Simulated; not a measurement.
# Se8Ge5Tl, a composed functional: a self-consistent calculation at fixed positions

Program: an electronic-structure code (development build), plane waves with its own PAW datasets. The cell is a known structure type with other elements put in, at an estimated volume. It was generated, and needn't be a real material.

## Input

Lengths are in Å, energies in eV and positions fractional. Keys for the starting density, mixing and convergence are left out.

```yaml
crystal:
  lattice:
    - [0.0, 3.679391, 0.0]
    - [9.571106, -1.839696, 0.0]
    - [2.322832, 0.0, -8.854115]
  atoms:
    - { symbol: Se, position: [0.9262, 0.8524, 0.6613] }
    - { symbol: Se, position: [0.0738, 0.1476, 0.3387] }
    - { symbol: Ge, position: [0.7954, 0.5908, 0.8336] }
    - { symbol: Ge, position: [0.2046, 0.4092, 0.1664] }
    - { symbol: Se, position: [0.6681, 0.3362, 0.007] }
    - { symbol: Se, position: [0.3319, 0.6638, 0.993] }
    - { symbol: Ge, position: [0.1571, 0.3142, 0.5181] }
    - { symbol: Ge, position: [0.8429, 0.6858, 0.4819] }
    - { symbol: Se, position: [0.585, 0.17, 0.6789] }
    - { symbol: Se, position: [0.415, 0.83, 0.3211] }
    - { symbol: Se, position: [0.2604, 0.5208, 0.6575] }
    - { symbol: Se, position: [0.7396, 0.4792, 0.3425] }
    - { symbol: Ge, position: [0.5, 0.0, 0.5] }
    - { symbol: Tl, position: [0.0, 0.0, 0.0] }
kpoints:
  mp_grid: { grid: [5, 2, 2], shift: [0.0, 0.5, 0.0] }
magnetization:
  spin_polarized: false
scf:
  occupations: { method: cold, width: 0.0299 }
  lower_state_search: "off"
hamiltonian:
  pseudopotentials: { kind: paw }
  xc: { exchange: r2scan, correlation: pbe }
basis:
  ecutwfc: 500
```

## Result

- Free energy: -76791.8021 eV per cell, -5485.1287 eV per atom (its zero depends on the PAW datasets)
- Energy extrapolated to zero smearing: -76791.8019 eV per cell
- Valence electrons: 211
- k-points at the start of the run: 10
- Spin: not polarised

Electrons near each atom are the smooth valence density's integral over a sphere (radii in Å: Se 1.40, Ge 1.40, Tl 1.40). The spheres may overlap, only waves up to 11 Å⁻¹ are summed, and the values aren't ionic charges.

| Atom | Electrons |
|---|---|
| Se 1 | 15.19 |
| Se 2 | 15.19 |
| Ge 3 | 12.94 |
| Ge 4 | 12.94 |
| Se 5 | 15.11 |
| Se 6 | 15.11 |
| Ge 7 | 12.94 |
| Ge 8 | 12.94 |
| Se 9 | 15.13 |
| Se 10 | 15.13 |
| Se 11 | 15.16 |
| Se 12 | 15.16 |
| Ge 13 | 12.97 |
| Tl 14 | 11.08 |

Long-wave Fourier components of the smooth valence density, as its integral over the cell times exp(-iG·r), in electrons:

| h k l | d, Å | Re | Im |
|---|---|---|---|
| 0 1 0 | 9.258 | -20.5 | 0.00 |
| 0 0 1 | 8.854 | -29.8 | 0.00 |
| 0 1 1 | 7.406 | -27.5 | 0.00 |
| 0 1 -1 | 5.715 | -6.78 | 0.00 |
| 0 2 0 | 4.629 | 6.14 | 0.00 |
| 0 2 1 | 4.611 | 23.9 | 0.00 |
| 0 1 2 | 4.458 | -9.91 | 0.00 |
| 0 0 2 | 4.427 | 19.3 | 0.00 |
| 0 2 -1 | 3.732 | -18.4 | 0.00 |
| 0 2 2 | 3.703 | 11.9 | 0.00 |
| 0 1 -2 | 3.650 | 15.1 | 0.00 |
| 1 0 0 | 3.609 | 2.44 | 0.00 |
| 1 -1 0 | 3.609 | 2.44 | 0.00 |
| 1 0 1 | 3.401 | -17.7 | 0.00 |

This state isn't known to be the ground state.
